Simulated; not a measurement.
# B2Pd6Pr2, r2SCAN: a self-consistent calculation at fixed positions

Program: an electronic-structure code (development build), plane waves with its own PAW datasets. The cell is a known structure type with other elements put in, at an estimated volume. It was generated, and needn't be a real material.

## Input

Lengths are in Å, energies in eV and positions fractional. Keys for the starting density, mixing and convergence are left out.

```yaml
crystal:
  lattice:
    - [4.19427231, 0.0, 0.0]
    - [0.0, 8.38854463, 0.0]
    - [0.0, 0.0, 4.19427231]
  atoms:
    - { symbol: B, position: [0.5, 0.25, 0.5] }
    - { symbol: B, position: [0.5, 0.75, 0.5] }
    - { symbol: Pd, position: [0.0, 0.25, 0.5], spin: 1.0 }
    - { symbol: Pd, position: [0.0, 0.75, 0.5], spin: 1.0 }
    - { symbol: Pd, position: [0.5, 0.0, 0.5], spin: 1.0 }
    - { symbol: Pd, position: [0.5, 0.5, 0.5], spin: 1.0 }
    - { symbol: Pd, position: [0.5, 0.25, 0.0], spin: 1.0 }
    - { symbol: Pd, position: [0.5, 0.75, 0.0], spin: 1.0 }
    - { symbol: Pr, position: [0.0, 0.0, 0.0], spin: 2.0 }
    - { symbol: Pr, position: [0.0, 0.5, 0.0], spin: 2.0 }
kpoints:
  mp_grid: { grid: [4, 2, 4], shift: [0.0, 0.5, 0.0] }
magnetization:
  spin_polarized: true
scf:
  occupations: { method: gaussian, width: 0.0178 }
hamiltonian:
  pseudopotentials: { kind: paw }
  xc: r2scan
basis:
  ecutwfc: 500
```

## Result

- Free energy: -56129.5021 eV per cell, -5612.9502 eV per atom (its zero depends on the PAW datasets)
- Energy extrapolated to zero smearing: -56129.5014 eV per cell
- Valence electrons: 140
- k-points at the start of the run: 16 (the crystal's symmetry wasn't imposed)
- Spin: collinear
- Total spin moment of the cell: about 5.1 μB

Electrons near each atom are the smooth valence density's integral over a sphere (radii in Å: B 1.15, Pd 1.40, Pr 1.40). The spheres may overlap, only waves up to 11 Å⁻¹ are summed, and the values aren't ionic charges. The spin moments are the program's own, from other spheres that don't overlap.

| Atom | Electrons | Spin moment, μB |
|---|---|---|
| B 1 | 3.34 | 0.06 |
| B 2 | 3.34 | 0.06 |
| Pd 3 | 17.69 | 0.03 |
| Pd 4 | 17.69 | 0.03 |
| Pd 5 | 17.69 | 0.06 |
| Pd 6 | 17.69 | 0.06 |
| Pd 7 | 17.69 | 0.03 |
| Pd 8 | 17.69 | 0.03 |
| Pr 9 | 10.58 | 2.15 |
| Pr 10 | 10.58 | 2.15 |

Long-wave Fourier components of the smooth valence density, as its integral over the cell times exp(-iG·r), in electrons:

| h k l | d, Å | Re | Im |
|---|---|---|---|
| 0 2 0 | 4.194 | -16.3 | 0.00 |
| 0 0 1 | 4.194 | -16.3 | 0.00 |
| 1 0 0 | 4.194 | -16.3 | 0.00 |
| 0 2 1 | 2.966 | -9.41 | 0.00 |
| 0 2 -1 | 2.966 | -9.41 | 0.00 |
| 1 2 0 | 2.966 | -9.41 | 0.00 |
| 1 -2 0 | 2.966 | -9.41 | 0.00 |
| 1 0 1 | 2.966 | -9.44 | 0.00 |
| 1 0 -1 | 2.966 | -9.44 | 0.00 |
| 1 2 1 | 2.422 | 63.1 | 0.00 |
| 1 2 -1 | 2.422 | 63.1 | 0.00 |
| 1 -2 1 | 2.422 | 63.1 | 0.00 |
| 1 -2 -1 | 2.422 | 63.1 | 0.00 |
| 0 3 1 | 2.327 | 0.03 | 0.00 |

This state isn't known to be the ground state. An open f shell has many self-consistent states, and a run often ends in a higher one.
